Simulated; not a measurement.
# CuSi2, PBE: a self-consistent calculation at fixed positions

Program: an electronic-structure code (development build), plane waves with its own PAW datasets. The cell is a known structure type with other elements put in, then strained and with its atoms displaced. It was generated, and needn't be a real material.

## Input

Lengths are in Å, energies in eV and positions fractional. Keys for the starting density, mixing and convergence are left out.

```yaml
crystal:
  lattice:
    - [0.081756, 3.117935, -0.018687]
    - [3.138546, 0.081756, -0.058687]
    - [1.682139, 1.622768, -3.907762]
  atoms:
    - { symbol: Cu, position: [0.053514, 0.083614, 0.993201] }
    - { symbol: Si, position: [0.342114, 0.295922, 0.34795] }
    - { symbol: Si, position: [0.729252, 0.66377, 0.638877] }
kpoints:
  mp_grid: { grid: [6, 6, 5], shift: [0.0, 0.5, 0.0] }
magnetization:
  spin_polarized: false
scf:
  occupations: { method: fermi_dirac }
  lower_state_search: "off"
hamiltonian:
  pseudopotentials: { kind: paw }
  xc: pbe
basis:
  ecutwfc: 420
```

## Result

- Free energy: -7895.3305 eV per cell, -2631.7768 eV per atom (its zero depends on the PAW datasets)
- Energy extrapolated to zero smearing: -7895.3096 eV per cell
- Valence electrons: 27
- k-points at the start of the run: 90
- Spin: not polarised

Electrons near each atom are the smooth valence density's integral over a sphere (radii in Å: Cu 1.40, Si 1.40). The spheres may overlap, only waves up to 11 Å⁻¹ are summed, and the values aren't ionic charges.

| Atom | Electrons |
|---|---|
| Cu 1 | 18.98 |
| Si 2 | 3.73 |
| Si 3 | 3.73 |

Long-wave Fourier components of the smooth valence density, as its integral over the cell times exp(-iG·r), in electrons:

| h k l | d, Å | Re | Im |
|---|---|---|---|
| 0 0 1 | 3.867 | 13.7 | 0.59 |
| 0 1 1 | 2.942 | 11.8 | -6.90 |
| 1 0 1 | 2.900 | 12.7 | -3.96 |
| 1 0 0 | 2.879 | 12.9 | -4.57 |
| 0 1 0 | 2.868 | 11.6 | -7.27 |
| 1 1 1 | 2.269 | 9.01 | -9.12 |
| 1 -1 0 | 2.154 | 12.0 | 2.16 |
| 0 1 2 | 2.028 | 10.5 | -4.88 |
| 1 0 2 | 1.996 | 11.0 | -2.81 |
| 1 1 2 | 1.987 | 8.00 | -7.91 |
| 1 0 -1 | 1.976 | 10.4 | -4.14 |
| 0 1 -1 | 1.956 | 9.29 | -6.01 |
| 0 0 2 | 1.933 | 11.1 | 0.95 |
| 1 1 0 | 1.928 | 7.19 | -8.36 |

This state isn't known to be the ground state.
